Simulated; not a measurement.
# BaNbO3, revPBE with spin-orbit coupling: a self-consistent calculation at fixed positions

Program: an electronic-structure code (development build), plane waves with its own PAW datasets. The cell matches entry 2002122 of the Crystallography Open Database, at 0.987 times its volume per atom.

## Input

Lengths are in Å, energies in eV and positions fractional. Keys for the starting density, mixing and convergence are left out.

```yaml
crystal:
  lattice:
    - [4.02143, 0.0, 0.0]
    - [0.0, 4.02143, 0.0]
    - [0.0, 0.0, 4.02143]
  atoms:
    - { symbol: Ba, position: [0.5, 0.5, 0.5] }
    - { symbol: Nb, position: [0.0, 0.0, 0.0], spin: 1, spin_axis: [0.0, 0.0, 1.0] }
    - { symbol: O, position: [0.0, 0.0, 0.5] }
    - { symbol: O, position: [0.5, 0.0, 0.0] }
    - { symbol: O, position: [0.0, 0.5, 0.0] }
kpoints:
  mp_grid: { grid: [5, 5, 5], shift: [0.0, 0.0, 0.0] }
magnetization:
  noncollinear: true
  spin_orbit: true
scf:
  occupations: { method: fermi_dirac }
hamiltonian:
  pseudopotentials: { kind: paw_fr }
  xc: revpbe
basis:
  ecutwfc: 420
```

## Result

- Free energy: -12231.6826 eV per cell, -2446.3365 eV per atom (its zero depends on the PAW datasets)
- Energy extrapolated to zero smearing: -12231.6539 eV per cell
- Valence electrons: 41
- k-points at the start of the run: 18
- Spin: spinor wavefunctions, with every site's spin moment under 0.01 μB

Electrons near each atom are the smooth valence density's integral over a sphere (radii in Å: Ba 1.40, Nb 1.40, O 0.95). The spheres may overlap, only waves up to 11 Å⁻¹ are summed, and the values aren't ionic charges.

| Atom | Electrons |
|---|---|
| Ba 1 | 7.47 |
| Nb 2 | 12.12 |
| O 3 | 5.79 |
| O 4 | 5.79 |
| O 5 | 5.79 |

Long-wave Fourier components of the smooth valence density, as its integral over the cell times exp(-iG·r), in electrons:

| h k l | d, Å | Re | Im |
|---|---|---|---|
| 0 0 1 | 4.021 | 8.57 | 0.00 |
| 0 1 0 | 4.021 | 8.57 | 0.00 |
| 1 0 0 | 4.021 | 8.57 | 0.00 |
| 0 1 1 | 2.844 | 5.08 | 0.00 |
| 0 1 -1 | 2.844 | 5.08 | 0.00 |
| 1 0 1 | 2.844 | 5.08 | 0.00 |
| 1 0 -1 | 2.844 | 5.08 | 0.00 |
| 1 1 0 | 2.844 | 5.08 | 0.00 |
| 1 -1 0 | 2.844 | 5.08 | 0.00 |
| 1 1 1 | 2.322 | -7.97 | 0.00 |
| 1 1 -1 | 2.322 | -7.97 | 0.00 |
| 1 -1 1 | 2.322 | -7.97 | 0.00 |
| 1 -1 -1 | 2.322 | -7.97 | 0.00 |
| 0 0 2 | 2.011 | 13.9 | 0.00 |

This state isn't known to be the ground state.
